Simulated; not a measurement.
# O4Pd2H2, HSE06: a self-consistent calculation at fixed positions

Program: an electronic-structure code (development build), plane waves with its own PAW datasets. The cell is a known structure type with other elements put in, then strained and with its atoms displaced. It was generated, and needn't be a real material.

## Input

Lengths are in Å, energies in eV and positions fractional. Keys for the starting density, mixing and convergence are left out.

```yaml
crystal:
  lattice:
    - [5.470052, -0.04866, 0.029254]
    - [-0.029677, 3.341306, 0.043263]
    - [-1.295058, 0.060401, 3.688909]
  atoms:
    - { symbol: O, position: [0.585569, 0.745733, 0.744149] }
    - { symbol: O, position: [0.4354, 0.243988, 0.255828] }
    - { symbol: Pd, position: [0.177953, 0.732247, 0.333992] }
    - { symbol: Pd, position: [0.806618, 0.226761, 0.673138] }
    - { symbol: O, position: [0.062034, 0.68862, 0.774479] }
    - { symbol: O, position: [0.931723, 0.237644, 0.20288] }
    - { symbol: H, position: [0.58468, 0.749408, 0.983364] }
    - { symbol: H, position: [0.407176, 0.241713, 0.986204] }
kpoints:
  mp_grid: { grid: [2, 4, 3], shift: [0, 0, 0] }
magnetization:
  spin_polarized: false
scf:
  occupations: { method: fermi_dirac }
hamiltonian:
  pseudopotentials: { kind: paw }
  xc: hse06
basis:
  ecutwfc: 420
```

## Result

The hybrid ran on the mesh above. Its free energy and density were then corrected to a 4×5×5 mesh, by adding the change that a PBE run showed between the two meshes.

- Free energy: -16241.3416 eV per cell, -2030.1677 eV per atom (its zero depends on the PAW datasets)
- Valence electrons: 62
- k-points at the start of the run: 14
- Spin: not polarised

Electrons near each atom are the smooth valence density's integral over a sphere (radii in Å: O 0.95, Pd 1.40, H 0.66). The spheres may overlap, only waves up to 11 Å⁻¹ are summed, and the values aren't ionic charges.

| Atom | Electrons |
|---|---|
| O 1 | 5.89 |
| O 2 | 5.80 |
| Pd 3 | 17.42 |
| Pd 4 | 17.61 |
| O 5 | 5.65 |
| O 6 | 5.64 |
| H 7 | 1.15 |
| H 8 | 0.95 |

Long-wave Fourier components of the smooth valence density, as its integral over the cell times exp(-iG·r), in electrons:

| h k l | d, Å | Re | Im |
|---|---|---|---|
| 1 0 0 | 5.171 | 10.9 | 1.36 |
| 0 0 1 | 3.695 | -9.69 | 0.55 |
| 1 0 -1 | 3.615 | 18.0 | 0.98 |
| 0 1 0 | 3.340 | -0.90 | -0.23 |
| 1 -1 0 | 2.816 | -20.0 | 2.17 |
| 1 1 0 | 2.795 | 17.5 | 4.17 |
| 1 0 1 | 2.628 | -20.0 | 0.05 |
| 2 0 0 | 2.585 | -3.42 | -1.76 |
| 2 0 -1 | 2.543 | 8.58 | 3.25 |
| 0 1 1 | 2.511 | 1.78 | -0.75 |
| 1 -1 -1 | 2.493 | 16.0 | 0.37 |
| 0 1 -1 | 2.446 | -2.11 | -1.21 |
| 1 1 -1 | 2.416 | -14.2 | -1.36 |
| 1 1 1 | 2.080 | -1.67 | -2.20 |

This state isn't known to be the ground state.
